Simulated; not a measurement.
# Pb4As2O6Cl4, r2SCAN: a self-consistent calculation at fixed positions

Program: an electronic-structure code (development build), plane waves with its own PAW datasets. The cell is a known structure type with other elements put in, at an estimated volume, with no exact symmetry. It was generated, and needn't be a real material.

## Input

Lengths are in Å, energies in eV and positions fractional. Keys for the starting density, mixing and convergence are left out.

```yaml
crystal:
  lattice:
    - [6.37658566, 0.08156485, 0.0255143]
    - [0.07030348, 5.52423757, 0.03190889]
    - [-0.07433927, 0.05224303, 9.39318662]
  atoms:
    - { symbol: Pb, position: [0.277615, 0.259639, 0.443196] }
    - { symbol: Pb, position: [0.720836, 0.724077, 0.557331] }
    - { symbol: Pb, position: [0.534532, 0.239325, 0.837114] }
    - { symbol: Pb, position: [0.46237, 0.757002, 0.17137] }
    - { symbol: As, position: [0.778931, 0.244078, 0.315982] }
    - { symbol: As, position: [0.2124, 0.735262, 0.684861] }
    - { symbol: O, position: [0.73428, 0.247922, 0.126612] }
    - { symbol: O, position: [0.25834, 0.74941, 0.876927] }
    - { symbol: O, position: [0.599238, 0.005259, 0.352452] }
    - { symbol: O, position: [0.396481, 0.519174, 0.647549] }
    - { symbol: O, position: [0.388993, 0.99929, 0.644433] }
    - { symbol: O, position: [0.592867, 0.487902, 0.356151] }
    - { symbol: Cl, position: [0.242395, 0.236273, 0.090267] }
    - { symbol: Cl, position: [0.779733, 0.751114, 0.902482] }
    - { symbol: Cl, position: [0.886735, 0.23926, 0.667319] }
    - { symbol: Cl, position: [0.118077, 0.749218, 0.332707] }
kpoints:
  mp_grid: { grid: [3, 3, 2], shift: [0.5, 0.5, 0.5] }
magnetization:
  spin_polarized: false
scf:
  occupations: { method: fermi_dirac, width: 0.0276 }
  lower_state_search: "off"
hamiltonian:
  pseudopotentials: { kind: paw }
  xc: r2scan
basis:
  ecutwfc: 500
```

## Result

- Free energy: -65159.9484 eV per cell, -4072.4968 eV per atom (its zero depends on the PAW datasets)
- Energy extrapolated to zero smearing: -65159.9277 eV per cell
- Valence electrons: 150
- k-points at the start of the run: 9
- Spin: not polarised

Electrons near each atom are the smooth valence density's integral over a sphere (radii in Å: Pb 1.40, As 1.40, O 0.95, Cl 1.28). The spheres may overlap, only waves up to 11 Å⁻¹ are summed, and the values aren't ionic charges.

| Atom | Electrons |
|---|---|
| Pb 1 | 11.77 |
| Pb 2 | 11.76 |
| Pb 3 | 11.73 |
| Pb 4 | 11.78 |
| As 5 | 15.03 |
| As 6 | 15.11 |
| O 7 | 5.54 |
| O 8 | 5.51 |
| O 9 | 5.72 |
| O 10 | 5.80 |
| O 11 | 5.65 |
| O 12 | 5.72 |
| Cl 13 | 6.12 |
| Cl 14 | 6.10 |
| Cl 15 | 6.22 |
| Cl 16 | 6.23 |

Long-wave Fourier components of the smooth valence density, as its integral over the cell times exp(-iG·r), in electrons:

| h k l | d, Å | Re | Im |
|---|---|---|---|
| 0 0 1 | 9.393 | -24.0 | -0.09 |
| 1 0 0 | 6.375 | -29.9 | -0.99 |
| 0 1 0 | 5.523 | -0.90 | -0.04 |
| 1 0 -1 | 5.285 | -18.3 | -1.89 |
| 1 0 1 | 5.265 | 14.5 | 1.99 |
| 0 1 1 | 4.785 | -13.9 | -2.04 |
| 0 1 -1 | 4.737 | 20.3 | 1.33 |
| 0 0 2 | 4.697 | -18.1 | 0.73 |
| 1 1 0 | 4.228 | 15.8 | 1.77 |
| 1 -1 0 | 4.122 | -16.4 | -0.89 |
| 1 1 1 | 3.864 | -6.98 | 0.42 |
| 1 1 -1 | 3.847 | 17.1 | 1.70 |
| 1 -1 -1 | 3.790 | -18.7 | -1.42 |
| 1 0 -2 | 3.789 | 17.0 | 0.31 |

This state isn't known to be the ground state.
